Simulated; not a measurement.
# ScF3, PBE: a self-consistent calculation at fixed positions

Program: an electronic-structure code (development build), plane waves with its own PAW datasets. The cell is disordered. It was generated, and needn't be a real material.

## Input

Lengths are in Å, energies in eV and positions fractional. Keys for the starting density, mixing and convergence are left out.

```yaml
crystal:
  lattice:
    - [4.408428, -0.508483, -0.07124]
    - [0.197399, 3.779291, -0.734078]
    - [0.136691, 0.615659, 4.04668]
  atoms:
    - { symbol: Sc, position: [0.134145, 0.091321, 0.928159] }
    - { symbol: F, position: [0.654494, 0.494394, 0.738603] }
    - { symbol: F, position: [0.631711, 0.099563, 0.362801] }
    - { symbol: F, position: [0.776696, 0.606444, 0.285961] }
kpoints:
  mp_grid: { grid: [4, 5, 5], shift: [0.5, 0.0, 0.5] }
magnetization:
  spin_polarized: false
scf:
  occupations: { method: fermi_dirac }
  lower_state_search: "off"
hamiltonian:
  pseudopotentials: { kind: paw }
  xc: pbe
basis:
  ecutwfc: 420
```

## Result

- Free energy: -4556.5759 eV per cell, -1139.1440 eV per atom (its zero depends on the PAW datasets)
- Energy extrapolated to zero smearing: -4556.4997 eV per cell
- Valence electrons: 32
- k-points at the start of the run: 50
- Spin: not polarised

Electrons near each atom are the smooth valence density's integral over a sphere (radii in Å: Sc 1.40, F 0.96). The spheres may overlap, only waves up to 11 Å⁻¹ are summed, and the values aren't ionic charges.

| Atom | Electrons |
|---|---|
| Sc 1 | 8.89 |
| F 2 | 6.56 |
| F 3 | 6.55 |
| F 4 | 6.52 |

Long-wave Fourier components of the smooth valence density, as its integral over the cell times exp(-iG·r), in electrons:

| h k l | d, Å | Re | Im |
|---|---|---|---|
| 1 0 0 | 4.431 | -1.64 | 10.4 |
| 0 0 1 | 4.092 | 1.01 | -1.31 |
| 0 1 0 | 3.845 | 0.14 | -3.92 |
| 1 0 -1 | 3.010 | 0.39 | -8.85 |
| 1 0 1 | 3.003 | 11.9 | -7.68 |
| 1 -1 0 | 2.992 | 6.12 | -9.96 |
| 0 1 -1 | 2.859 | 0.50 | 0.74 |
| 1 1 0 | 2.824 | -0.56 | -8.30 |
| 0 1 1 | 2.749 | 5.29 | -3.92 |
| 1 -1 1 | 2.449 | 8.20 | 5.41 |
| 1 -1 -1 | 2.383 | 5.52 | -6.67 |
| 1 1 -1 | 2.358 | -4.76 | -13.4 |
| 1 1 1 | 2.292 | 7.83 | 0.30 |
| 2 0 0 | 2.215 | -6.44 | -11.6 |

This state isn't known to be the ground state.
